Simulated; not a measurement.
# N4Rb5Na, a composed functional: a self-consistent calculation at fixed positions

Program: an electronic-structure code (development build), plane waves with its own PAW datasets. The cell is a crystal's, with a point defect. It was generated, and needn't be a real material.

## Input

Lengths are in Å, energies in eV and positions fractional. Keys for the starting density, mixing and convergence are left out.

```yaml
crystal:
  lattice:
    - [4.40472, 4.613218, 0.062379]
    - [4.180048, -4.39383, -0.002398]
    - [2.20899, -0.003502, -8.660858]
  atoms:
    - { symbol: "N", position: [0.873482, 0.326199, 0.848742] }
    - { symbol: "N", position: [0.682388, 0.098744, 0.690891] }
    - { symbol: "N", position: [0.127471, 0.688961, 0.13847] }
    - { symbol: "N", position: [0.317664, 0.899053, 0.324377] }
    - { symbol: Rb, position: [0.723405, 0.682398, 0.523869] }
    - { symbol: Rb, position: [0.322405, 0.236857, 0.014698] }
    - { symbol: Na, position: [0.207994, 0.326883, 0.488973] }
    - { symbol: Rb, position: [0.659071, 0.768223, 0.052332] }
    - { symbol: Rb, position: [0.174829, 0.840734, 0.763729] }
    - { symbol: Rb, position: [0.815039, 0.160624, 0.234602] }
kpoints:
  mp_grid: { grid: [3, 3, 2], shift: [0.5, 0.0, 0.0] }
magnetization:
  spin_polarized: false
scf:
  occupations: { method: fermi_dirac, width: 0.014 }
  lower_state_search: "off"
hamiltonian:
  pseudopotentials: { kind: paw }
  xc:
    exchange: { pbe: { weight: 1.0, kappa: 0.734, mu: 0.1273 } }
    correlation: pbesol
basis:
  ecutwfc: 420
```

## Result

- Free energy: -19071.8227 eV per cell, -1907.1823 eV per atom (its zero depends on the PAW datasets)
- Energy extrapolated to zero smearing: -19071.8127 eV per cell
- Valence electrons: 74
- k-points at the start of the run: 10
- Spin: not polarised

Electrons near each atom are the smooth valence density's integral over a sphere (radii in Å: N 1.02, Rb 1.40, Na 1.40). The spheres may overlap, only waves up to 11 Å⁻¹ are summed, and the values aren't ionic charges.

| Atom | Electrons |
|---|---|
| N 1 | 4.21 |
| N 2 | 4.21 |
| N 3 | 4.23 |
| N 4 | 4.23 |
| Rb 5 | 7.44 |
| Rb 6 | 7.45 |
| Na 7 | 8.10 |
| Rb 8 | 7.45 |
| Rb 9 | 7.44 |
| Rb 10 | 7.45 |

Long-wave Fourier components of the smooth valence density, as its integral over the cell times exp(-iG·r), in electrons:

| h k l | d, Å | Re | Im |
|---|---|---|---|
| 0 0 1 | 8.675 | 2.68 | -2.27 |
| 1 0 0 | 6.277 | 2.82 | -1.00 |
| 0 1 0 | 5.957 | 6.16 | -0.42 |
| 1 0 1 | 5.559 | -2.53 | 2.15 |
| 0 1 1 | 5.388 | 3.50 | -0.07 |
| 1 0 -1 | 4.715 | 0.51 | -0.67 |
| 0 1 -1 | 4.542 | 1.63 | 1.49 |
| 1 -1 0 | 4.499 | -1.09 | 3.72 |
| 0 0 2 | 4.338 | 4.07 | -5.15 |
| 1 1 1 | 4.164 | 3.92 | 3.59 |
| 1 1 0 | 4.162 | -6.44 | -1.87 |
| 1 -1 -1 | 4.016 | -9.15 | -1.69 |
| 1 -1 1 | 3.971 | 0.79 | -4.57 |
| 1 0 2 | 3.895 | -1.27 | -1.60 |

This state isn't known to be the ground state.
